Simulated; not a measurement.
# RbZn4As3, r2SCAN with spin-orbit coupling: a self-consistent calculation at fixed positions

Program: an electronic-structure code (development build), plane waves with its own PAW datasets. The cell is strained, with displaced atoms. It was generated, and needn't be a real material.

## Input

Lengths are in Å, energies in eV and positions fractional. Keys for the starting density, mixing and convergence are left out.

```yaml
crystal:
  lattice:
    - [4.213529, 0.03088, 0.088996]
    - [0.03088, 4.27147, -0.145699]
    - [0.220923, -0.361681, 10.542839]
  atoms:
    - { symbol: Rb, position: [0.983235, 0.099359, 0.502032] }
    - { symbol: Zn, position: [0.938336, 0.432233, 0.156831] }
    - { symbol: Zn, position: [0.489608, 0.009395, 0.175692] }
    - { symbol: Zn, position: [0.027013, 0.545239, 0.813012] }
    - { symbol: Zn, position: [0.469787, 0.050127, 0.816963] }
    - { symbol: As, position: [0.494631, 0.511677, 0.250831] }
    - { symbol: As, position: [0.455132, 0.472348, 0.693173] }
    - { symbol: As, position: [0.981982, 0.993933, 0.993032] }
kpoints:
  mp_grid: { grid: [4, 4, 2], shift: [0.5, 0.0, 0.5] }
magnetization:
  noncollinear: true
  spin_orbit: true
scf:
  occupations: { method: fermi_dirac }
hamiltonian:
  pseudopotentials: { kind: paw_fr }
  xc: r2scan
basis:
  ecutwfc: 500
```

## Result

- Free energy: -31153.1831 eV per cell, -3894.1479 eV per atom (its zero depends on the PAW datasets)
- Energy extrapolated to zero smearing: -31153.1789 eV per cell
- Valence electrons: 102
- k-points at the start of the run: 16
- Spin: spinor wavefunctions, with every site's spin moment under 0.01 μB

Electrons near each atom are the smooth valence density's integral over a sphere (radii in Å: Rb 1.40, Zn 1.40, As 1.40). The spheres may overlap, only waves up to 11 Å⁻¹ are summed, and the values aren't ionic charges.

| Atom | Electrons |
|---|---|
| Rb 1 | 7.46 |
| Zn 2 | 11.60 |
| Zn 3 | 11.43 |
| Zn 4 | 11.36 |
| Zn 5 | 11.22 |
| As 6 | 14.60 |
| As 7 | 14.37 |
| As 8 | 14.12 |

Long-wave Fourier components of the smooth valence density, as its integral over the cell times exp(-iG·r), in electrons:

| h k l | d, Å | Re | Im |
|---|---|---|---|
| 0 0 1 | 10.517 | 21.9 | 1.11 |
| 0 0 2 | 5.259 | -27.7 | -10.2 |
| 0 1 0 | 4.263 | -6.65 | -9.12 |
| 1 0 0 | 4.210 | -6.82 | -2.27 |
| 0 1 -1 | 4.049 | 12.0 | 1.79 |
| 1 0 1 | 3.968 | 18.9 | 5.31 |
| 0 1 1 | 3.860 | 10.3 | 1.79 |
| 1 0 -1 | 3.852 | 2.45 | -0.75 |
| 0 0 3 | 3.506 | -18.8 | 1.12 |
| 0 1 -2 | 3.429 | 37.2 | -8.32 |
| 1 0 2 | 3.358 | 38.8 | 12.4 |
| 1 0 -2 | 3.220 | 32.0 | -1.19 |
| 0 1 2 | 3.206 | 26.0 | 8.24 |
| 1 1 0 | 3.021 | 2.87 | 2.11 |

This state isn't known to be the ground state.
